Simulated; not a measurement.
# ZrEu2Si2, a composed functional: a self-consistent calculation at fixed positions

Program: an electronic-structure code (development build), plane waves with its own PAW datasets. The cell is a known structure type with other elements put in, at an estimated volume. It was generated, and needn't be a real material.

## Input

Lengths are in Å, energies in eV and positions fractional. Keys for the starting density, mixing and convergence are left out.

```yaml
crystal:
  lattice:
    - [0.0, 4.518968, 0.0]
    - [4.518968, 0.0, 0.0]
    - [2.259484, 2.259484, -5.525973]
  atoms:
    - { symbol: Zr, position: [0.0, 0.0, 0.0] }
    - { symbol: Eu, position: [0.75, 0.25, 0.5] }
    - { symbol: Eu, position: [0.25, 0.75, 0.5] }
    - { symbol: Si, position: [0.375, 0.375, 0.25] }
    - { symbol: Si, position: [0.625, 0.625, 0.75] }
kpoints:
  mp_grid: { grid: [4, 4, 3], shift: [0.5, 0.5, 0.0] }
magnetization:
  spin_polarized: false
scf:
  occupations: { method: fermi_dirac }
  lower_state_search: "off"
hamiltonian:
  pseudopotentials: { kind: paw }
  xc:
    exchange: { pbe: { weight: 1.0, kappa: 0.477, mu: 0.1841 } }
    correlation: pbesol
basis:
  ecutwfc: 420
```

## Result

- Free energy: -22863.1931 eV per cell, -4572.6386 eV per atom (its zero depends on the PAW datasets)
- Energy extrapolated to zero smearing: -22862.5229 eV per cell
- Valence electrons: 54
- k-points at the start of the run: 16
- Spin: not polarised

Electrons near each atom are the smooth valence density's integral over a sphere (radii in Å: Zr 1.40, Eu 1.40, Si 1.40). The spheres may overlap, only waves up to 11 Å⁻¹ are summed, and the values aren't ionic charges.

| Atom | Electrons |
|---|---|
| Zr 1 | 9.71 |
| Eu 2 | 15.16 |
| Eu 3 | 15.16 |
| Si 4 | 3.46 |
| Si 5 | 3.46 |

Long-wave Fourier components of the smooth valence density, as its integral over the cell times exp(-iG·r), in electrons:

| h k l | d, Å | Re | Im |
|---|---|---|---|
| 0 0 1 | 5.526 | -18.7 | 0.00 |
| 0 1 0 | 4.183 | 4.97 | 0.00 |
| 0 1 1 | 4.183 | 4.97 | 0.00 |
| 1 0 0 | 4.183 | 4.97 | 0.00 |
| 1 0 1 | 4.183 | 4.97 | 0.00 |
| 1 1 1 | 3.195 | -11.4 | 0.00 |
| 1 -1 0 | 3.195 | -11.4 | 0.00 |
| 0 1 2 | 2.855 | 6.87 | 0.00 |
| 0 1 -1 | 2.855 | 6.87 | 0.00 |
| 1 0 2 | 2.855 | 6.87 | 0.00 |
| 1 0 -1 | 2.855 | 6.87 | 0.00 |
| 1 1 0 | 2.766 | 22.9 | 0.00 |
| 1 1 2 | 2.766 | 22.9 | 0.00 |
| 1 -1 1 | 2.766 | 22.9 | 0.00 |

This state isn't known to be the ground state.
